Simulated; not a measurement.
# Ir4Er2, r2SCAN: a self-consistent calculation at fixed positions

Program: an electronic-structure code (development build), plane waves with its own PAW datasets. The cell is a known structure type with other elements put in, at an estimated volume. It was generated, and needn't be a real material.

## Input

Lengths are in Å, energies in eV and positions fractional. Keys for the starting density, mixing and convergence are left out.

```yaml
crystal:
  lattice:
    - [0.0, 3.749461, 3.749461]
    - [3.749461, 0.0, 3.749461]
    - [3.749461, 3.749461, 0.0]
  atoms:
    - { symbol: Ir, position: [0.625, 0.625, 0.625] }
    - { symbol: Ir, position: [0.125, 0.625, 0.625] }
    - { symbol: Ir, position: [0.625, 0.625, 0.125] }
    - { symbol: Ir, position: [0.625, 0.125, 0.625] }
    - { symbol: Er, position: [0.0, 0.0, 0.0] }
    - { symbol: Er, position: [0.25, 0.25, 0.25] }
kpoints:
  mp_grid: { grid: [4, 4, 4], shift: [0.0, 0.0, 0.0] }
magnetization:
  spin_polarized: false
scf:
  occupations: { method: fermi_dirac, width: 0.0355 }
  lower_state_search: standard
hamiltonian:
  pseudopotentials: { kind: paw }
  xc: r2scan
basis:
  ecutwfc: 500
```

## Result

- Free energy: -71992.4658 eV per cell, -11998.7443 eV per atom (its zero depends on the PAW datasets)
- Energy extrapolated to zero smearing: -71992.3723 eV per cell
- Valence electrons: 112
- k-points at the start of the run: 36 (the crystal's symmetry wasn't imposed)
- Spin: not polarised

Electrons near each atom are the smooth valence density's integral over a sphere (radii in Å: Ir 1.40, Er 1.40). The spheres may overlap, only waves up to 11 Å⁻¹ are summed, and the values aren't ionic charges.

| Atom | Electrons |
|---|---|
| Ir 1 | 16.20 |
| Ir 2 | 16.20 |
| Ir 3 | 16.20 |
| Ir 4 | 16.20 |
| Er 5 | 20.07 |
| Er 6 | 20.07 |

Long-wave Fourier components of the smooth valence density, as its integral over the cell times exp(-iG·r), in electrons:

| h k l | d, Å | Re | Im |
|---|---|---|---|
| 0 1 0 | 4.330 | -0.86 | 0.86 |
| 1 0 0 | 4.330 | -0.86 | 0.86 |
| 1 1 1 | 4.330 | -0.86 | -0.86 |
| 0 0 1 | 4.330 | -0.86 | 0.86 |
| 0 1 -1 | 2.651 | 26.4 | 0.00 |
| 1 0 -1 | 2.651 | 26.4 | 0.00 |
| 1 2 1 | 2.651 | 26.4 | 0.00 |
| 1 -1 0 | 2.651 | 26.4 | 0.00 |
| 2 1 1 | 2.651 | 26.4 | 0.00 |
| 1 1 2 | 2.651 | 26.4 | 0.00 |
| 0 2 1 | 2.261 | 21.6 | 21.6 |
| 1 2 0 | 2.261 | 21.6 | 21.6 |
| 2 0 1 | 2.261 | 21.6 | 21.6 |
| 2 1 0 | 2.261 | 21.6 | 21.6 |

This state isn't known to be the ground state.
